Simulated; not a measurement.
# LaBi, r2SCAN: a self-consistent calculation at fixed positions

Program: an electronic-structure code (development build), plane waves with its own PAW datasets. The cell is strained, with displaced atoms. It was generated, and needn't be a real material.

## Input

Lengths are in Å, energies in eV and positions fractional. Keys for the starting density, mixing and convergence are left out.

```yaml
crystal:
  lattice:
    - [0.065583, 3.199435, 3.158885]
    - [3.187363, 0.078821, 3.145647]
    - [3.252764, 3.251599, 0.01342]
  atoms:
    - { symbol: La, position: [0.004119, 0.006393, 0.993488] }
    - { symbol: Bi, position: [0.487104, 0.502541, 0.504246] }
kpoints:
  mp_grid: { grid: [5, 5, 5], shift: [0.5, 0.5, 0.5] }
magnetization:
  spin_polarized: false
scf:
  occupations: { method: fermi_dirac }
  lower_state_search: "off"
hamiltonian:
  pseudopotentials: { kind: paw }
  xc: r2scan
basis:
  ecutwfc: 500
```

## Result

- Free energy: -18678.0480 eV per cell, -9339.0240 eV per atom (its zero depends on the PAW datasets)
- Energy extrapolated to zero smearing: -18678.0436 eV per cell
- Valence electrons: 26
- k-points at the start of the run: 63
- Spin: not polarised

Electrons near each atom are the smooth valence density's integral over a sphere (radii in Å: La 1.40, Bi 1.40). The spheres may overlap, only waves up to 11 Å⁻¹ are summed, and the values aren't ionic charges.

| Atom | Electrons |
|---|---|
| La 1 | 8.24 |
| Bi 2 | 13.19 |

Long-wave Fourier components of the smooth valence density, as its integral over the cell times exp(-iG·r), in electrons:

| h k l | d, Å | Re | Im |
|---|---|---|---|
| 1 1 1 | 3.723 | -4.35 | -0.52 |
| 0 0 1 | 3.702 | -4.35 | 0.48 |
| 1 0 0 | 3.623 | -4.29 | -0.92 |
| 0 1 0 | 3.603 | -4.31 | -0.06 |
| 0 1 1 | 3.185 | 12.8 | -0.36 |
| 1 0 1 | 3.184 | 12.8 | 0.53 |
| 1 1 0 | 3.146 | 12.6 | 0.27 |
| 1 1 2 | 2.300 | 7.73 | 0.10 |
| 2 1 1 | 2.247 | 7.34 | 0.52 |
| 1 0 -1 | 2.238 | 7.28 | 0.42 |
| 1 2 1 | 2.238 | 7.31 | -0.02 |
| 0 1 -1 | 2.228 | 7.24 | -0.11 |
| 1 -1 0 | 2.207 | 7.09 | 0.52 |
| 2 1 2 | 1.944 | -2.71 | -0.39 |

This state isn't known to be the ground state.
